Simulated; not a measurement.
# WCl6, r2SCAN with spin-orbit coupling: a self-consistent calculation at fixed positions

Program: an electronic-structure code (development build), plane waves with its own PAW datasets. The cell matches entry 1537510 of the Crystallography Open Database, at 0.987 times its volume per atom.

## Input

Lengths are in Å, energies in eV and positions fractional. Keys for the starting density, mixing and convergence are left out.

```yaml
crystal:
  lattice:
    - [3.031001, 5.249845, 0.0]
    - [-3.031001, 5.249845, 0.0]
    - [-3.031001, 1.749945, 5.536256]
  atoms:
    - { symbol: W, position: [0.0, 0.0, 0.0], spin: 1, spin_axis: [-0.46276, 0.26718, 0.84526] }
    - { symbol: Cl, position: [0.375, 0.84, 0.24] }
    - { symbol: Cl, position: [0.785, 0.135, 0.24] }
    - { symbol: Cl, position: [0.08, 0.545, 0.24] }
    - { symbol: Cl, position: [0.625, 0.16, 0.76] }
    - { symbol: Cl, position: [0.215, 0.865, 0.76] }
    - { symbol: Cl, position: [0.92, 0.455, 0.76] }
kpoints:
  mp_grid: { grid: [4, 4, 3], shift: [0.0, 0.0, 0.0] }
magnetization:
  noncollinear: true
  spin_orbit: true
scf:
  occupations: { method: fermi_dirac }
hamiltonian:
  pseudopotentials: { kind: paw_fr }
  xc: r2scan
basis:
  ecutwfc: 500
```

## Result

- Free energy: -16879.0419 eV per cell, -2411.2917 eV per atom (its zero depends on the PAW datasets)
- Energy extrapolated to zero smearing: -16879.0418 eV per cell
- Valence electrons: 56
- k-points at the start of the run: 26
- Spin: spinor wavefunctions, with every site's spin moment under 0.01 μB

Electrons near each atom are the smooth valence density's integral over a sphere (radii in Å: W 1.40, Cl 1.28). The spheres may overlap, only waves up to 11 Å⁻¹ are summed, and the values aren't ionic charges.

| Atom | Electrons |
|---|---|
| W 1 | 12.88 |
| Cl 2 | 6.30 |
| Cl 3 | 6.30 |
| Cl 4 | 6.30 |
| Cl 5 | 6.30 |
| Cl 6 | 6.30 |
| Cl 7 | 6.30 |

Long-wave Fourier components of the smooth valence density, as its integral over the cell times exp(-iG·r), in electrons:

| h k l | d, Å | Re | Im |
|---|---|---|---|
| 0 0 1 | 5.536 | 13.3 | 0.00 |
| 0 1 1 | 5.006 | 14.8 | 0.00 |
| 1 0 0 | 5.006 | 14.8 | 0.00 |
| 1 1 0 | 5.006 | 14.8 | 0.00 |
| 0 1 0 | 4.438 | 12.3 | 0.00 |
| 1 0 -1 | 4.438 | 12.3 | 0.00 |
| 1 1 1 | 4.438 | 12.3 | 0.00 |
| 1 1 -1 | 3.257 | 6.22 | 0.00 |
| 0 1 2 | 3.257 | 6.22 | 0.00 |
| 1 0 1 | 3.257 | 6.22 | 0.00 |
| 1 -1 -1 | 3.031 | -2.62 | 0.00 |
| 1 2 1 | 3.031 | -2.62 | 0.00 |
| 2 1 0 | 3.031 | -2.62 | 0.00 |
| 0 1 -1 | 2.807 | 4.24 | 0.00 |

This state isn't known to be the ground state.
